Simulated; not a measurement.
# K2H8Al2, r2SCAN: a self-consistent calculation at fixed positions

Program: an electronic-structure code (development build), plane waves with its own PAW datasets. The cell is disordered. It was generated, and needn't be a real material.

## Input

Lengths are in Å, energies in eV and positions fractional. Keys for the starting density, mixing and convergence are left out.

```yaml
crystal:
  lattice:
    - [6.5421, -0.243858, -0.969249]
    - [0.32422, 5.909532, 0.630189]
    - [-0.866724, -0.230953, 5.567261]
  atoms:
    - { symbol: K, position: [0.999902, 0.400209, 0.147145] }
    - { symbol: K, position: [0.396631, 0.112034, 0.806634] }
    - { symbol: H, position: [0.4535, 0.360841, 0.239518] }
    - { symbol: H, position: [0.787969, 0.011909, 0.726806] }
    - { symbol: H, position: [0.352976, 0.647878, 0.973777] }
    - { symbol: H, position: [0.681038, 0.421678, 0.679063] }
    - { symbol: H, position: [0.258797, 0.002247, 0.246614] }
    - { symbol: H, position: [0.856606, 0.128319, 0.494202] }
    - { symbol: H, position: [0.58807, 0.674797, 0.944442] }
    - { symbol: H, position: [0.485168, 0.106975, 0.341145] }
    - { symbol: Al, position: [0.971425, 0.747657, 0.614295] }
    - { symbol: Al, position: [0.517274, 0.729796, 0.374748] }
kpoints:
  mp_grid: { grid: [3, 3, 4], shift: [0.5, 0.0, 0.5] }
magnetization:
  spin_polarized: false
scf:
  occupations: { method: fermi_dirac }
  lower_state_search: "off"
hamiltonian:
  pseudopotentials: { kind: paw }
  xc: r2scan
basis:
  ecutwfc: 500
```

## Result

- Free energy: -4283.4921 eV per cell, -356.9577 eV per atom (its zero depends on the PAW datasets)
- Energy extrapolated to zero smearing: -4283.4225 eV per cell
- Valence electrons: 32
- k-points at the start of the run: 18
- Spin: not polarised

Electrons near each atom are the smooth valence density's integral over a sphere (radii in Å: K 1.40, H 0.66, Al 1.40). The spheres may overlap, only waves up to 11 Å⁻¹ are summed, and the values aren't ionic charges.

| Atom | Electrons |
|---|---|
| K 1 | 7.81 |
| K 2 | 7.81 |
| H 3 | 0.53 |
| H 4 | 0.51 |
| H 5 | 0.50 |
| H 6 | 0.53 |
| H 7 | 0.54 |
| H 8 | 0.51 |
| H 9 | 0.48 |
| H 10 | 0.48 |
| Al 11 | 1.61 |
| Al 12 | 1.58 |

Long-wave Fourier components of the smooth valence density, as the integral over the cell of the density times exp(-iG·r), in electrons:

| h k l | d, Å | Re | Im |
|---|---|---|---|
| 1 0 0 | 6.322 | -1.25 | -2.83 |
| 0 1 0 | 5.942 | 0.19 | -6.24 |
| 0 0 1 | 5.379 | 4.16 | 0.52 |
| 1 0 -1 | 4.868 | -0.05 | 4.27 |
| 1 1 0 | 4.371 | -9.69 | -3.55 |
| 1 -1 0 | 4.289 | -5.50 | -2.47 |
| 0 1 1 | 4.109 | -2.93 | 4.77 |
| 0 1 -1 | 3.876 | -2.60 | -9.99 |
| 1 -1 -1 | 3.838 | -10.6 | -1.68 |
| 1 1 -1 | 3.697 | -0.90 | -2.19 |
| 1 0 1 | 3.605 | 1.42 | -9.69 |
| 2 0 -1 | 3.164 | 7.20 | 5.63 |
| 2 0 0 | 3.161 | 6.98 | 6.21 |
| 1 1 1 | 3.153 | -7.49 | -3.05 |

This state isn't known to be the ground state.
